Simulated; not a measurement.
# SeSc, PBE: a self-consistent calculation at fixed positions

Program: an electronic-structure code (development build), plane waves with its own PAW datasets. The cell matches entry 1537916 of the Crystallography Open Database, at 1.018 times its volume per atom.

## Input

Lengths are in Å, energies in eV and positions fractional. Keys for the starting density, mixing and convergence are left out.

```yaml
crystal:
  lattice:
    - [0.0, 2.734263, 2.734263]
    - [2.734263, 0.0, 2.734263]
    - [2.734263, 2.734263, 0.0]
  atoms:
    - { symbol: Se, position: [0.5, 0.5, 0.5] }
    - { symbol: Sc, position: [0.0, 0.0, 0.0] }
kpoints:
  mp_grid: { grid: [6, 6, 6], shift: [0.0, 0.0, 0.0] }
magnetization:
  spin_polarized: false
scf:
  occupations: { method: fermi_dirac }
  lower_state_search: "off"
hamiltonian:
  pseudopotentials: { kind: paw }
  xc: pbe
basis:
  ecutwfc: 420
```

## Result

- Free energy: -7608.1054 eV per cell, -3804.0527 eV per atom (its zero depends on the PAW datasets)
- Energy extrapolated to zero smearing: -7608.0857 eV per cell
- Valence electrons: 27
- k-points at the start of the run: 16
- Spin: not polarised

Electrons near each atom are the smooth valence density's integral over a sphere (radii in Å: Se 1.40, Sc 1.40). The spheres may overlap, only waves up to 11 Å⁻¹ are summed, and the values aren't ionic charges.

| Atom | Electrons |
|---|---|
| Se 1 | 15.28 |
| Sc 2 | 9.57 |

Long-wave Fourier components of the smooth valence density, as its integral over the cell times exp(-iG·r), in electrons:

| h k l | d, Å | Re | Im |
|---|---|---|---|
| 0 0 1 | 3.157 | -4.68 | 0.00 |
| 0 1 0 | 3.157 | -4.68 | 0.00 |
| 1 0 0 | 3.157 | -4.68 | 0.00 |
| 1 1 1 | 3.157 | -4.68 | 0.00 |
| 0 1 1 | 2.734 | 16.0 | 0.00 |
| 1 0 1 | 2.734 | 16.0 | 0.00 |
| 1 1 0 | 2.734 | 16.0 | 0.00 |
| 0 1 -1 | 1.933 | 11.4 | 0.00 |
| 1 0 -1 | 1.933 | 11.4 | 0.00 |
| 1 1 2 | 1.933 | 11.4 | 0.00 |
| 1 2 1 | 1.933 | 11.4 | 0.00 |
| 1 -1 0 | 1.933 | 11.4 | 0.00 |
| 2 1 1 | 1.933 | 11.4 | 0.00 |
| 1 1 -1 | 1.649 | -3.28 | 0.00 |

This state isn't known to be the ground state.
